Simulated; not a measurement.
# Se8Ga2Sc3Sr, LDA: a self-consistent calculation at fixed positions

Program: an electronic-structure code (development build), plane waves with its own PAW datasets. The cell is a known structure type with other elements put in, at an estimated volume. It was generated, and needn't be a real material.

## Input

Lengths are in Å, energies in eV and positions fractional. Keys for the starting density, mixing and convergence are left out.

```yaml
crystal:
  lattice:
    - [8.098504, 0.0, 0.0]
    - [-4.049252, 7.013511, 0.0]
    - [0.0, 0.0, 6.527075]
  atoms:
    - { symbol: Se, position: [0.33333, 0.66667, 0.76685] }
    - { symbol: Se, position: [0.66667, 0.33333, 0.23315] }
    - { symbol: Se, position: [0.65026, 0.82513, 0.23565] }
    - { symbol: Se, position: [0.17487, 0.82513, 0.23565] }
    - { symbol: Se, position: [0.17487, 0.34974, 0.23565] }
    - { symbol: Se, position: [0.82513, 0.65026, 0.76435] }
    - { symbol: Se, position: [0.82513, 0.17487, 0.76435] }
    - { symbol: Se, position: [0.34974, 0.17487, 0.76435] }
    - { symbol: Ga, position: [0.33333, 0.66667, 0.39265] }
    - { symbol: Ga, position: [0.66667, 0.33333, 0.60735] }
    - { symbol: Sc, position: [0.5, 0.0, 0.0] }
    - { symbol: Sc, position: [0.0, 0.5, 0.0] }
    - { symbol: Sc, position: [0.5, 0.5, 0.0] }
    - { symbol: Sr, position: [0.0, 0.0, 0.5] }
kpoints:
  mp_grid: { grid: [3, 3, 3], shift: [0.0, 0.0, 0.5] }
magnetization:
  spin_polarized: false
scf:
  occupations: { method: fermi_dirac }
  lower_state_search: "off"
hamiltonian:
  pseudopotentials: { kind: paw }
  xc: lda
basis:
  ecutwfc: 420
```

## Result

- Free energy: -60210.2489 eV per cell, -4300.7321 eV per atom (its zero depends on the PAW datasets)
- Energy extrapolated to zero smearing: -60210.1771 eV per cell
- Valence electrons: 197
- k-points at the start of the run: 7
- Spin: not polarised

Electrons near each atom are the smooth valence density's integral over a sphere (radii in Å: Se 1.40, Ga 1.40, Sc 1.40, Sr 1.40). The spheres may overlap, only waves up to 11 Å⁻¹ are summed, and the values aren't ionic charges.

| Atom | Electrons |
|---|---|
| Se 1 | 15.09 |
| Se 2 | 15.09 |
| Se 3 | 15.09 |
| Se 4 | 15.09 |
| Se 5 | 15.09 |
| Se 6 | 15.09 |
| Se 7 | 15.09 |
| Se 8 | 15.09 |
| Ga 9 | 12.14 |
| Ga 10 | 12.14 |
| Sc 11 | 9.44 |
| Sc 12 | 9.44 |
| Sc 13 | 9.44 |
| Sr 14 | 8.04 |

Long-wave Fourier components of the smooth valence density, as its integral over the cell times exp(-iG·r), in electrons:

| h k l | d, Å | Re | Im |
|---|---|---|---|
| 0 1 0 | 7.013 | -18.5 | 0.00 |
| 1 0 0 | 7.013 | -18.5 | 0.00 |
| 1 -1 0 | 7.013 | -18.5 | 0.00 |
| 0 0 1 | 6.527 | 12.8 | 0.00 |
| 0 1 1 | 4.778 | 7.24 | 0.00 |
| 0 1 -1 | 4.778 | -22.1 | 0.00 |
| 1 0 1 | 4.778 | -22.1 | 0.00 |
| 1 0 -1 | 4.778 | 7.24 | 0.00 |
| 1 -1 1 | 4.778 | 7.24 | 0.00 |
| 1 -1 -1 | 4.778 | -22.1 | 0.00 |
| 1 1 0 | 4.049 | 19.6 | 0.00 |
| 1 -2 0 | 4.049 | 19.6 | 0.00 |
| 2 -1 0 | 4.049 | 19.6 | 0.00 |
| 0 2 0 | 3.507 | -30.7 | 0.00 |

This state isn't known to be the ground state.
